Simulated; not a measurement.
# Ni2Te2, PBE: a self-consistent calculation at fixed positions

Program: an electronic-structure code (development build), plane waves with its own PAW datasets. The cell matches entry 1538627 of the Crystallography Open Database, at 0.979 times its volume per atom.

## Input

Lengths are in Å, energies in eV and positions fractional. Keys for the starting density, mixing and convergence are left out.

```yaml
crystal:
  lattice:
    - [1.975878, 3.422319, 0.0]
    - [-1.975878, 3.422319, 0.0]
    - [0.0, 0.0, 5.34182]
  atoms:
    - { symbol: Ni, position: [0.0, 0.0, 0.0] }
    - { symbol: Ni, position: [0.0, 0.0, 0.5] }
    - { symbol: Te, position: [0.3333, 0.3334, 0.25] }
    - { symbol: Te, position: [0.6666, 0.6667, 0.75] }
kpoints:
  mp_grid: { grid: [5, 5, 4], shift: [0.0, 0.0, 0.0] }
magnetization:
  spin_polarized: false
scf:
  occupations: { method: fermi_dirac, width: 0.0136 }
  lower_state_search: "off"
hamiltonian:
  pseudopotentials: { kind: paw }
  xc: pbe
basis:
  ecutwfc: 420
```

## Result

- Free energy: -25640.0288 eV per cell, -6410.0072 eV per atom (its zero depends on the PAW datasets)
- Energy extrapolated to zero smearing: -25640.0278 eV per cell
- Valence electrons: 68
- k-points at the start of the run: 27
- Spin: not polarised

Electrons near each atom are the smooth valence density's integral over a sphere (radii in Å: Ni 1.38, Te 1.40). The spheres may overlap, only waves up to 11 Å⁻¹ are summed, and the values aren't ionic charges.

| Atom | Electrons |
|---|---|
| Ni 1 | 17.80 |
| Ni 2 | 17.80 |
| Te 3 | 14.20 |
| Te 4 | 14.20 |

Long-wave Fourier components of the smooth valence density, as its integral over the cell times exp(-iG·r), in electrons:

| h k l | d, Å | Re | Im |
|---|---|---|---|
| 0 1 0 | 3.422 | 18.5 | 0.00 |
| 1 0 0 | 3.422 | 18.5 | 0.00 |
| 1 1 0 | 3.422 | 18.5 | 0.00 |
| 0 1 1 | 2.882 | -15.6 | 0.00 |
| 0 1 -1 | 2.882 | 15.6 | 0.00 |
| 1 0 1 | 2.882 | -15.6 | 0.00 |
| 1 0 -1 | 2.882 | 15.6 | 0.00 |
| 1 1 1 | 2.882 | 15.6 | 0.00 |
| 1 1 -1 | 2.882 | -15.6 | 0.00 |
| 0 0 2 | 2.671 | 8.91 | 0.00 |
| 0 1 2 | 2.106 | 28.2 | 0.00 |
| 0 1 -2 | 2.106 | 28.2 | 0.00 |
| 1 0 2 | 2.106 | 28.2 | 0.00 |
| 1 0 -2 | 2.106 | 28.2 | 0.00 |

This state isn't known to be the ground state.
